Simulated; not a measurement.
# Au2Rb2Se2, PBEsol: a self-consistent calculation at fixed positions

Program: an electronic-structure code (development build), plane waves with its own PAW datasets. The cell matches entry 8103428 of the Crystallography Open Database, at 1.013 times its volume per atom.

## Input

Lengths are in Å, energies in eV and positions fractional. Keys for the starting density, mixing and convergence are left out.

```yaml
crystal:
  lattice:
    - [3.405996, 4.184423, 0.0]
    - [3.405996, -4.184423, 0.0]
    - [0.0, 0.0, -6.773824]
  atoms:
    - { symbol: Au, position: [0.0, 0.0, 0.0] }
    - { symbol: Au, position: [0.0, 0.0, 0.5] }
    - { symbol: Rb, position: [0.369, 0.631, 0.75] }
    - { symbol: Rb, position: [0.631, 0.369, 0.25] }
    - { symbol: Se, position: [0.7933, 0.2067, 0.75] }
    - { symbol: Se, position: [0.2067, 0.7933, 0.25] }
kpoints:
  mp_grid: { grid: [4, 4, 3], shift: [0.0, 0.0, 0.0] }
magnetization:
  spin_polarized: false
scf:
  occupations: { method: fermi_dirac, width: 0.048 }
  lower_state_search: "off"
hamiltonian:
  pseudopotentials: { kind: paw }
  xc: pbesol
basis:
  ecutwfc: 420
```

## Result

- Free energy: -43300.6453 eV per cell, -7216.7742 eV per atom (its zero depends on the PAW datasets)
- Energy extrapolated to zero smearing: -43300.6453 eV per cell
- Valence electrons: 88
- k-points at the start of the run: 14
- Spin: not polarised

Electrons near each atom are the smooth valence density's integral over a sphere (radii in Å: Au 1.40, Rb 1.40, Se 1.40). The spheres may overlap, only waves up to 11 Å⁻¹ are summed, and the values aren't ionic charges.

| Atom | Electrons |
|---|---|
| Au 1 | 17.90 |
| Au 2 | 17.90 |
| Rb 3 | 7.45 |
| Rb 4 | 7.45 |
| Se 5 | 15.16 |
| Se 6 | 15.16 |

Long-wave Fourier components of the smooth valence density, as its integral over the cell times exp(-iG·r), in electrons:

| h k l | d, Å | Re | Im |
|---|---|---|---|
| 0 1 0 | 5.283 | 30.7 | 0.00 |
| 1 0 0 | 5.283 | 30.7 | 0.00 |
| 1 -1 0 | 4.184 | 6.11 | 0.00 |
| 0 1 1 | 4.166 | 16.5 | 0.00 |
| 0 1 -1 | 4.166 | -16.5 | 0.00 |
| 1 0 1 | 4.166 | -16.5 | 0.00 |
| 1 0 -1 | 4.166 | 16.5 | 0.00 |
| 1 -1 1 | 3.560 | -22.4 | 0.00 |
| 1 -1 -1 | 3.560 | 22.4 | 0.00 |
| 1 1 0 | 3.406 | 58.6 | 0.00 |
| 0 0 2 | 3.387 | -7.38 | 0.00 |
| 0 1 2 | 2.851 | 22.1 | 0.00 |
| 0 1 -2 | 2.851 | 22.1 | 0.00 |
| 1 0 2 | 2.851 | 22.1 | 0.00 |

This state isn't known to be the ground state.
